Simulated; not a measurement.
# K4O6Ge4, PBE: a self-consistent calculation at fixed positions

Program: an electronic-structure code (development build), plane waves with its own PAW datasets. The cell is a known structure type with other elements put in, then strained and with its atoms displaced. It was generated, and needn't be a real material.

## Input

Lengths are in Å, energies in eV and positions fractional. Keys for the starting density, mixing and convergence are left out.

```yaml
crystal:
  lattice:
    - [-3.958905, 4.023769, 3.979594]
    - [3.982734, -4.043649, 4.023303]
    - [3.954609, 4.039353, -3.999475]
  atoms:
    - { symbol: K, position: [0.064015, 0.052989, 0.054234] }
    - { symbol: K, position: [0.539914, 0.045853, 0.471296] }
    - { symbol: K, position: [0.396315, 0.440892, 0.975488] }
    - { symbol: K, position: [0.964306, 0.442735, 0.49458] }
    - { symbol: O, position: [0.283865, 0.548047, 0.301445] }
    - { symbol: O, position: [0.71716, 0.954168, 0.184582] }
    - { symbol: O, position: [0.317137, 0.260284, 0.573743] }
    - { symbol: O, position: [0.219587, 0.778058, 0.975722] }
    - { symbol: O, position: [0.513594, 0.295609, 0.228267] }
    - { symbol: O, position: [0.959063, 0.255457, 0.758735] }
    - { symbol: Ge, position: [0.54935, 0.516749, 0.512586] }
    - { symbol: Ge, position: [0.456869, 0.94596, 0.995332] }
    - { symbol: Ge, position: [0.007682, 0.533607, 0.017469] }
    - { symbol: Ge, position: [0.961355, 0.950738, 0.47825] }
kpoints:
  mp_grid: { grid: [3, 3, 3], shift: [0.0, 0.0, 0.5] }
magnetization:
  spin_polarized: false
scf:
  occupations: { method: fermi_dirac }
  lower_state_search: "off"
hamiltonian:
  pseudopotentials: { kind: paw }
  xc: pbe
basis:
  ecutwfc: 420
```

## Result

- Free energy: -26735.9006 eV per cell, -1909.7072 eV per atom (its zero depends on the PAW datasets)
- Energy extrapolated to zero smearing: -26735.8989 eV per cell
- Valence electrons: 128
- k-points at the start of the run: 14
- Spin: not polarised

Electrons near each atom are the smooth valence density's integral over a sphere (radii in Å: K 1.40, O 0.95, Ge 1.40). The spheres may overlap, only waves up to 11 Å⁻¹ are summed, and the values aren't ionic charges.

| Atom | Electrons |
|---|---|
| K 1 | 7.93 |
| K 2 | 7.98 |
| K 3 | 8.04 |
| K 4 | 7.90 |
| O 5 | 5.56 |
| O 6 | 5.65 |
| O 7 | 5.50 |
| O 8 | 5.92 |
| O 9 | 5.66 |
| O 10 | 5.61 |
| Ge 11 | 12.93 |
| Ge 12 | 14.30 |
| Ge 13 | 12.90 |
| Ge 14 | 12.41 |

Long-wave Fourier components of the smooth valence density, as its integral over the cell times exp(-iG·r), in electrons:

| h k l | d, Å | Re | Im |
|---|---|---|---|
| 0 1 -1 | 5.694 | 0.24 | 14.6 |
| 1 0 0 | 5.666 | -2.37 | -9.89 |
| 1 -1 0 | 5.659 | -0.81 | 4.95 |
| 0 0 1 | 5.654 | 1.76 | -11.6 |
| 0 1 0 | 5.652 | -1.88 | -6.12 |
| 1 0 -1 | 5.619 | 0.98 | -23.6 |
| 1 -1 1 | 4.032 | -27.4 | 1.73 |
| 1 1 -1 | 4.001 | -29.9 | -2.66 |
| 1 -1 -1 | 3.969 | -27.7 | 3.02 |
| 1 -2 1 | 3.289 | -1.90 | 2.70 |
| 0 1 -2 | 3.280 | 6.77 | 13.0 |
| 0 2 -1 | 3.279 | -1.64 | 15.6 |
| 1 0 1 | 3.276 | 4.46 | -8.34 |
| 2 -1 0 | 3.271 | -6.21 | 7.33 |

This state isn't known to be the ground state.
